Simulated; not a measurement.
# Cr8Ta4, a composed functional: a self-consistent calculation at fixed positions

Program: an electronic-structure code (development build), plane waves with its own PAW datasets. The cell is a slab in vacuum. It was generated, and needn't be a real material.

## Input

Lengths are in Å, energies in eV and positions fractional. Keys for the starting density, mixing and convergence are left out.

```yaml
crystal:
  lattice:
    - [9.584882, 0.0, 0.0]
    - [-1.195135, -4.83895, 0.0]
    - [0.0, 0.0, 16.247675]
  atoms:
    - { symbol: Cr, position: [0.363985, 0.406766, 0.126904] }
    - { symbol: Cr, position: [0.801925, 0.655849, 0.093916] }
    - { symbol: Cr, position: [0.259245, 0.166303, 0.004286] }
    - { symbol: Cr, position: [0.82549, 0.187107, 0.08594] }
    - { symbol: Cr, position: [0.372986, 0.982343, 0.116725] }
    - { symbol: Cr, position: [0.922834, 0.514171, 0.204408] }
    - { symbol: Ta, position: [0.145059, 0.618986, 0.054788] }
    - { symbol: Ta, position: [0.563123, 0.3126, 0.006565] }
    - { symbol: Ta, position: [0.642996, 0.339809, 0.207593] }
    - { symbol: Ta, position: [0.090735, 0.030697, 0.167753] }
    - { symbol: Cr, position: [0.226004, 0.631486, 0.227776] }
    - { symbol: Cr, position: [0.586664, 0.810462, 0.124038] }
kpoints:
  mp_grid: { grid: [2, 4, 1], shift: [0.5, 0.0, 0.0] }
magnetization:
  spin_polarized: false
scf:
  occupations: { method: fermi_dirac }
  lower_state_search: "off"
hamiltonian:
  pseudopotentials: { kind: paw }
  xc: { exchange: r2scan, correlation: pbesol }
basis:
  ecutwfc: 500
```

## Result

- Free energy: -66888.7137 eV per cell, -5574.0595 eV per atom (its zero depends on the PAW datasets)
- Energy extrapolated to zero smearing: -66888.3823 eV per cell
- Valence electrons: 164
- k-points at the start of the run: 4
- Spin: not polarised

Electrons near each atom are the smooth valence density's integral over a sphere (radii in Å: Cr 1.40, Ta 1.40). The spheres may overlap, only waves up to 11 Å⁻¹ are summed, and the values aren't ionic charges.

| Atom | Electrons |
|---|---|
| Cr 1 | 13.72 |
| Cr 2 | 13.51 |
| Cr 3 | 13.27 |
| Cr 4 | 13.22 |
| Cr 5 | 13.79 |
| Cr 6 | 13.31 |
| Ta 7 | 10.93 |
| Ta 8 | 10.82 |
| Ta 9 | 10.94 |
| Ta 10 | 10.87 |
| Cr 11 | 13.05 |
| Cr 12 | 13.34 |

Long-wave Fourier components of the smooth valence density, as its integral over the cell times exp(-iG·r), in electrons:

| h k l | d, Å | Re | Im |
|---|---|---|---|
| 0 0 1 | 16.248 | 107 | -98.8 |
| 1 0 0 | 9.305 | -7.04 | -10.4 |
| 0 0 2 | 8.124 | 6.54 | -99.4 |
| 1 0 1 | 8.075 | -13.1 | -8.57 |
| 1 0 -1 | 8.075 | -7.90 | -5.02 |
| 1 0 2 | 6.120 | -10.1 | 1.79 |
| 1 0 -2 | 6.120 | -14.4 | -7.98 |
| 0 0 3 | 5.416 | -32.3 | -36.3 |
| 0 1 0 | 4.839 | -15.9 | -7.91 |
| 1 -1 0 | 4.789 | -9.69 | -20.0 |
| 1 0 3 | 4.681 | 5.14 | 3.74 |
| 1 0 -3 | 4.681 | -10.0 | -17.7 |
| 2 0 0 | 4.653 | -22.6 | 3.55 |
| 0 1 1 | 4.638 | 3.25 | 4.32 |

This state isn't known to be the ground state.
